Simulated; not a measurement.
# Er2Sb2PtCoF6, PBE: a self-consistent calculation at fixed positions

Program: an electronic-structure code (development build), plane waves with its own PAW datasets. The cell is a stack of two films. It was generated, and needn't be a real material.

## Input

Lengths are in Å, energies in eV and positions fractional. Keys for the starting density, mixing and convergence are left out.

```yaml
crystal:
  lattice:
    - [5.817795, -0.023943, 0.037257]
    - [-0.019333, 4.774784, -0.0308]
    - [0.053566, -0.054843, 8.472159]
  atoms:
    - { symbol: Er, position: [0.090772, 0.93069, 0.092657] }
    - { symbol: Er, position: [0.618731, 0.424724, 0.37893] }
    - { symbol: Sb, position: [0.575484, 0.85604, 0.122512] }
    - { symbol: Sb, position: [0.083825, 0.417547, 0.378403] }
    - { symbol: Pt, position: [0.847853, 0.968196, 0.652583] }
    - { symbol: Co, position: [0.403363, 0.471739, 0.645844] }
    - { symbol: F, position: [0.713735, 0.301421, 0.623645] }
    - { symbol: F, position: [0.576772, 0.832547, 0.715799] }
    - { symbol: F, position: [0.423382, 0.354343, 0.872287] }
    - { symbol: F, position: [0.115175, 0.687666, 0.749769] }
    - { symbol: F, position: [0.185112, 0.130584, 0.621066] }
    - { symbol: F, position: [0.947891, 0.134561, 0.875101] }
kpoints:
  mp_grid: { grid: [3, 4, 2], shift: [0.5, 0.5, 0.5] }
magnetization:
  spin_polarized: false
scf:
  occupations: { method: fermi_dirac }
  lower_state_search: "off"
hamiltonian:
  pseudopotentials: { kind: paw }
  xc: pbe
basis:
  ecutwfc: 420
```

## Result

- Free energy: -59634.6842 eV per cell, -4969.5570 eV per atom (its zero depends on the PAW datasets)
- Energy extrapolated to zero smearing: -59634.0447 eV per cell
- Valence electrons: 151
- k-points at the start of the run: 12
- Spin: not polarised

Electrons near each atom are the smooth valence density's integral over a sphere (radii in Å: Er 1.40, Sb 1.40, Pt 1.40, Co 1.39, F 0.96). The spheres may overlap, only waves up to 11 Å⁻¹ are summed, and the values aren't ionic charges.

| Atom | Electrons |
|---|---|
| Er 1 | 19.91 |
| Er 2 | 20.14 |
| Sb 3 | 13.09 |
| Sb 4 | 13.09 |
| Pt 5 | 17.58 |
| Co 6 | 16.55 |
| F 7 | 6.86 |
| F 8 | 6.81 |
| F 9 | 6.61 |
| F 10 | 6.62 |
| F 11 | 6.67 |
| F 12 | 6.69 |

Long-wave Fourier components of the smooth valence density, as its integral over the cell times exp(-iG·r), in electrons:

| h k l | d, Å | Re | Im |
|---|---|---|---|
| 0 0 1 | 8.471 | -18.8 | 14.5 |
| 1 0 0 | 5.817 | -1.47 | 3.92 |
| 1 0 1 | 4.824 | 12.3 | -13.4 |
| 0 1 0 | 4.774 | 0.17 | -6.06 |
| 1 0 -1 | 4.767 | 8.88 | -10.3 |
| 0 0 2 | 4.236 | -11.4 | -27.3 |
| 0 1 -1 | 4.182 | 31.0 | 15.4 |
| 0 1 1 | 4.137 | 38.6 | 27.0 |
| 1 -1 0 | 3.705 | 31.6 | 5.45 |
| 1 1 0 | 3.676 | 33.5 | 9.66 |
| 1 0 2 | 3.445 | 0.71 | -3.63 |
| 1 -1 1 | 3.417 | -19.7 | 9.98 |
| 1 0 -2 | 3.404 | 10.7 | -1.90 |
| 1 1 -1 | 3.375 | 20.7 | -15.9 |

This state isn't known to be the ground state.
